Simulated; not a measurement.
# Te4Th2I4, Hartree-Fock: a self-consistent calculation at fixed positions

Program: an electronic-structure code (development build), plane waves with its own PAW datasets. The cell is strained, with displaced atoms. It was generated, and needn't be a real material.

## Input

Lengths are in Å, energies in eV and positions fractional. Keys for the starting density, mixing and convergence are left out.

```yaml
crystal:
  lattice:
    - [7.768679, -0.014175, 0.007345]
    - [3.897635, -7.28156, 0.006061]
    - [2.842615, -0.0028, -7.30104]
  atoms:
    - { symbol: Te, position: [0.133099, 0.999334, 0.652743] }
    - { symbol: Te, position: [0.865579, 0.999821, 0.337878] }
    - { symbol: Th, position: [0.132163, 0.724036, 0.008126] }
    - { symbol: Th, position: [0.853282, 0.291215, 0.000462] }
    - { symbol: Te, position: [0.654744, 7.5e-05, 0.128831] }
    - { symbol: Te, position: [0.33496, 0.999004, 0.877472] }
    - { symbol: I, position: [0.429992, 0.590502, 0.247787] }
    - { symbol: I, position: [0.979847, 0.584109, 0.743661] }
    - { symbol: I, position: [0.562527, 0.411933, 0.753106] }
    - { symbol: I, position: [0.028362, 0.410725, 0.256725] }
kpoints:
  mp_grid: { grid: [2, 2, 2], shift: [0, 0, 0] }
magnetization:
  spin_polarized: false
scf:
  occupations: { method: fermi_dirac, width: 0.0171 }
hamiltonian:
  pseudopotentials: { kind: paw }
  xc: hf
basis:
  ecutwfc: 420
```

## Result

The hybrid ran on the mesh above. Its free energy and density were then corrected to a 3×3×3 mesh, by adding the change that a PBE run showed between the two meshes.

- Free energy: -83642.1616 eV per cell, -8364.2162 eV per atom (its zero depends on the PAW datasets)
- Valence electrons: 156
- k-points at the start of the run: 8
- Spin: not polarised

Electrons near each atom are the smooth valence density's integral over a sphere (radii in Å: Te 1.40, Th 1.40, I 1.40). The spheres may overlap, only waves up to 11 Å⁻¹ are summed, and the values aren't ionic charges.

| Atom | Electrons |
|---|---|
| Te 1 | 14.11 |
| Te 2 | 14.17 |
| Th 3 | 8.20 |
| Th 4 | 8.17 |
| Te 5 | 14.15 |
| Te 6 | 14.14 |
| I 7 | 15.19 |
| I 8 | 15.17 |
| I 9 | 15.17 |
| I 10 | 15.17 |

Long-wave Fourier components of the smooth valence density, as its integral over the cell times exp(-iG·r), in electrons:

| h k l | d, Å | Re | Im |
|---|---|---|---|
| 0 0 1 | 7.304 | 22.3 | -1.32 |
| 0 1 0 | 7.274 | 1.32 | 0.12 |
| 1 1 0 | 6.493 | 16.5 | 0.32 |
| 1 0 0 | 6.474 | 17.1 | -1.31 |
| 1 1 1 | 5.893 | 9.93 | 0.15 |
| 1 0 1 | 5.881 | 5.52 | 0.37 |
| 0 1 -1 | 5.156 | 0.98 | 1.23 |
| 0 1 1 | 5.152 | 2.32 | -0.91 |
| 1 1 -1 | 4.220 | -24.2 | -0.55 |
| 1 0 -1 | 4.214 | -25.5 | 0.16 |
| 1 2 0 | 4.036 | -11.1 | 0.18 |
| 1 -1 0 | 4.023 | -12.1 | -0.07 |
| 1 2 1 | 3.878 | 35.9 | 1.27 |
| 1 -1 1 | 3.869 | 38.0 | -0.57 |

This state isn't known to be the ground state.
